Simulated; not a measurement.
# CrS2Li, r2SCAN: a self-consistent calculation at fixed positions

Program: an electronic-structure code (development build), plane waves with its own PAW datasets. The cell is strained, with displaced atoms. It was generated, and needn't be a real material.

## Input

Lengths are in Å, energies in eV and positions fractional. Keys for the starting density, mixing and convergence are left out.

```yaml
crystal:
  lattice:
    - [1.655681, 2.898015, 0.052535]
    - [-1.703706, 2.925742, 0.015739]
    - [0.064095, 0.068663, 5.833211]
  atoms:
    - { symbol: Cr, position: [0.001695, 0.01713, 0.01419] }
    - { symbol: S, position: [0.300821, 0.349461, 0.226464] }
    - { symbol: S, position: [0.684183, 0.649414, 0.769523] }
    - { symbol: Li, position: [0.010452, 0.005752, 0.489586] }
kpoints:
  mp_grid: { grid: [6, 6, 3], shift: [0.5, 0.5, 0.5] }
magnetization:
  spin_polarized: true
  magnetic_field: 27.65
scf:
  occupations: { method: fermi_dirac }
hamiltonian:
  pseudopotentials: { kind: paw }
  xc: r2scan
basis:
  ecutwfc: 500
```

## Result

- Free energy: -5404.3162 eV per cell, -1351.0791 eV per atom (its zero depends on the PAW datasets)
- Energy extrapolated to zero smearing: -5404.3161 eV per cell
- Valence electrons: 29
- k-points at the start of the run: 54
- Spin: collinear
- Total spin moment of the cell: about 3.0 μB

Electrons near each atom are the smooth valence density's integral over a sphere (radii in Å: Cr 1.40, S 1.32, Li 1.40). The spheres may overlap, only waves up to 11 Å⁻¹ are summed, and the values aren't ionic charges. The spin moments are the program's own, from other spheres that don't overlap.

| Atom | Electrons | Spin moment, μB |
|---|---|---|
| Cr 1 | 13.68 | 2.58 |
| S 2 | 5.66 | -0.01 |
| S 3 | 5.53 | -0.01 |
| Li 4 | 2.99 | 0.00 |

Long-wave Fourier components of the smooth valence density, as the integral over the cell of the density times exp(-iG·r), in electrons:

| h k l | d, Å | Re | Im |
|---|---|---|---|
| 0 0 1 | 5.831 | 11.1 | -1.21 |
| 0 1 0 | 2.931 | 7.97 | -1.09 |
| 0 0 2 | 2.916 | 5.93 | -1.52 |
| 1 1 0 | 2.911 | 8.16 | -1.41 |
| 1 0 0 | 2.888 | 9.16 | -0.32 |
| 1 1 1 | 2.630 | 9.73 | -1.50 |
| 0 1 -1 | 2.626 | 9.77 | 0.00 |
| 1 0 1 | 2.620 | 2.75 | -1.10 |
| 0 1 1 | 2.611 | 3.02 | -1.79 |
| 1 1 -1 | 2.580 | 3.16 | -0.12 |
| 1 0 -1 | 2.557 | 10.0 | 1.01 |
| 1 1 2 | 2.085 | 9.59 | -1.90 |
| 1 0 2 | 2.084 | 8.45 | -1.19 |
| 0 1 -2 | 2.075 | 9.84 | 0.22 |

This state isn't known to be the ground state.
